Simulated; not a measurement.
# CaK2C2O6, PBE: a self-consistent calculation at fixed positions

Program: an electronic-structure code (development build), plane waves with its own PAW datasets. The cell is strained, with displaced atoms. It was generated, and needn't be a real material.

## Input

Lengths are in Å, energies in eV and positions fractional. Keys for the starting density, mixing and convergence are left out.

```yaml
crystal:
  lattice:
    - [2.572928, 4.327245, -0.016558]
    - [-2.590557, 4.337424, -0.143269]
    - [0.148132, -2.99182, 6.082664]
  atoms:
    - { symbol: Ca, position: [0.999574, 0.005537, 5.0e-05] }
    - { symbol: K, position: [0.214347, 0.205612, 0.636882] }
    - { symbol: K, position: [0.791372, 0.789728, 0.362662] }
    - { symbol: C, position: [0.587018, 0.585474, 0.757188] }
    - { symbol: C, position: [0.420637, 0.411343, 0.240612] }
    - { symbol: O, position: [0.720556, 0.310042, 0.758176] }
    - { symbol: O, position: [0.722279, 0.722182, 0.754164] }
    - { symbol: O, position: [0.306583, 0.725651, 0.756613] }
    - { symbol: O, position: [0.278383, 0.686762, 0.23842] }
    - { symbol: O, position: [0.691741, 0.279443, 0.24717] }
    - { symbol: O, position: [0.282607, 0.269124, 0.242464] }
kpoints:
  mp_grid: { grid: [4, 4, 3], shift: [0.5, 0.0, 0.0] }
magnetization:
  spin_polarized: false
scf:
  occupations: { method: fermi_dirac }
  lower_state_search: "off"
hamiltonian:
  pseudopotentials: { kind: paw }
  xc: pbe
basis:
  ecutwfc: 420
```

## Result

- Free energy: -8804.0900 eV per cell, -800.3718 eV per atom (its zero depends on the PAW datasets)
- Energy extrapolated to zero smearing: -8804.0900 eV per cell
- Valence electrons: 72
- k-points at the start of the run: 24
- Spin: not polarised

Electrons near each atom are the smooth valence density's integral over a sphere (radii in Å: Ca 1.40, K 1.40, C 1.06, O 0.95). The spheres may overlap, only waves up to 11 Å⁻¹ are summed, and the values aren't ionic charges.

| Atom | Electrons |
|---|---|
| Ca 1 | 8.76 |
| K 2 | 7.93 |
| K 3 | 7.93 |
| C 4 | 6.90 |
| C 5 | 6.96 |
| O 6 | 6.10 |
| O 7 | 6.18 |
| O 8 | 6.09 |
| O 9 | 6.10 |
| O 10 | 6.17 |
| O 11 | 6.13 |

Long-wave Fourier components of the smooth valence density, as its integral over the cell times exp(-iG·r), in electrons:

| h k l | d, Å | Re | Im |
|---|---|---|---|
| 0 0 1 | 6.021 | 0.24 | -0.01 |
| 1 0 0 | 4.323 | -1.99 | 0.04 |
| 0 1 0 | 4.251 | -1.34 | -0.29 |
| 1 1 -1 | 4.245 | -1.83 | -0.18 |
| 0 1 -1 | 4.080 | 8.65 | -0.24 |
| 1 0 -1 | 3.939 | 8.40 | -0.35 |
| 1 1 0 | 3.852 | 8.87 | -0.31 |
| 1 0 1 | 3.198 | -0.09 | -0.20 |
| 1 1 -2 | 3.183 | 0.02 | -0.29 |
| 0 1 1 | 3.075 | -0.68 | -0.06 |
| 0 0 2 | 3.011 | -27.4 | -0.24 |
| 0 1 -2 | 2.887 | 24.2 | -0.09 |
| 1 0 -2 | 2.768 | 24.7 | -0.35 |
| 1 1 1 | 2.727 | 23.8 | -0.15 |

This state isn't known to be the ground state.
